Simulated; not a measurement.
# Sm3In, PBE +U: a self-consistent calculation at fixed positions

Program: an electronic-structure code (development build), plane waves with its own PAW datasets. The cell matches entry 1539139 of the Crystallography Open Database, at 1.025 times its volume per atom.

## Input

Lengths are in Å, energies in eV and positions fractional. Keys for the starting density, mixing and convergence are left out.

```yaml
crystal:
  lattice:
    - [4.94079822, 0.0, 0.0]
    - [0.0, 4.94079822, 0.0]
    - [0.0, 0.0, 4.94079822]
  atoms:
    - { symbol: Sm, position: [0.0, 0.5, 0.5] }
    - { symbol: Sm, position: [0.5, 0.0, 0.5] }
    - { symbol: Sm, position: [0.5, 0.5, 0.0] }
    - { symbol: In, position: [0.0, 0.0, 0.0] }
kpoints:
  mp_grid: { grid: [4, 4, 4], shift: [0.5, 0.5, 0.5] }
magnetization:
  spin_polarized: true
scf:
  occupations: { method: fermi_dirac }
hamiltonian:
  pseudopotentials: { kind: paw }
  xc: pbe
  hubbard:
    projectors: all-electron-ortho-atomic
    sites: [{ species: Sm, l: f, u_eff: 5.11 }]
basis:
  ecutwfc: 420
```

## Result

- Free energy: -30330.4451 eV per cell, -7582.6113 eV per atom (its zero depends on the PAW datasets)
- Energy extrapolated to zero smearing: -30330.3776 eV per cell
- Valence electrons: 61
- k-points at the start of the run: 32 (the crystal's symmetry wasn't imposed)
- Spin: collinear
- Total spin moment of the cell: about 19.0 μB

Electrons near each atom are the smooth valence density's integral over a sphere (radii in Å: Sm 1.40, In 1.40). The spheres may overlap, only waves up to 11 Å⁻¹ are summed, and the values aren't ionic charges. The spin moments are the program's own, from other spheres that don't overlap.

| Atom | Electrons | Spin moment, μB |
|---|---|---|
| Sm 1 | 13.90 | 6.07 |
| Sm 2 | 13.90 | 6.07 |
| Sm 3 | 13.90 | 6.07 |
| In 4 | 11.53 | 0.00 |

Long-wave Fourier components of the smooth valence density, as its integral over the cell times exp(-iG·r), in electrons:

| h k l | d, Å | Re | Im |
|---|---|---|---|
| 0 0 1 | 4.941 | -1.90 | 0.00 |
| 0 1 0 | 4.941 | -1.90 | 0.00 |
| 1 0 0 | 4.941 | -1.90 | 0.00 |
| 0 1 1 | 3.494 | -1.42 | 0.00 |
| 0 1 -1 | 3.494 | -1.42 | 0.00 |
| 1 0 1 | 3.494 | -1.42 | 0.00 |
| 1 0 -1 | 3.494 | -1.42 | 0.00 |
| 1 1 0 | 3.494 | -1.42 | 0.00 |
| 1 -1 0 | 3.494 | -1.42 | 0.00 |
| 1 1 1 | 2.853 | 32.3 | 0.00 |
| 1 1 -1 | 2.853 | 32.3 | 0.00 |
| 1 -1 1 | 2.853 | 32.3 | 0.00 |
| 1 -1 -1 | 2.853 | 32.3 | 0.00 |
| 0 0 2 | 2.470 | 27.8 | 0.00 |

This state isn't known to be the ground state. An open f shell has many self-consistent states, and a run often ends in a higher one.
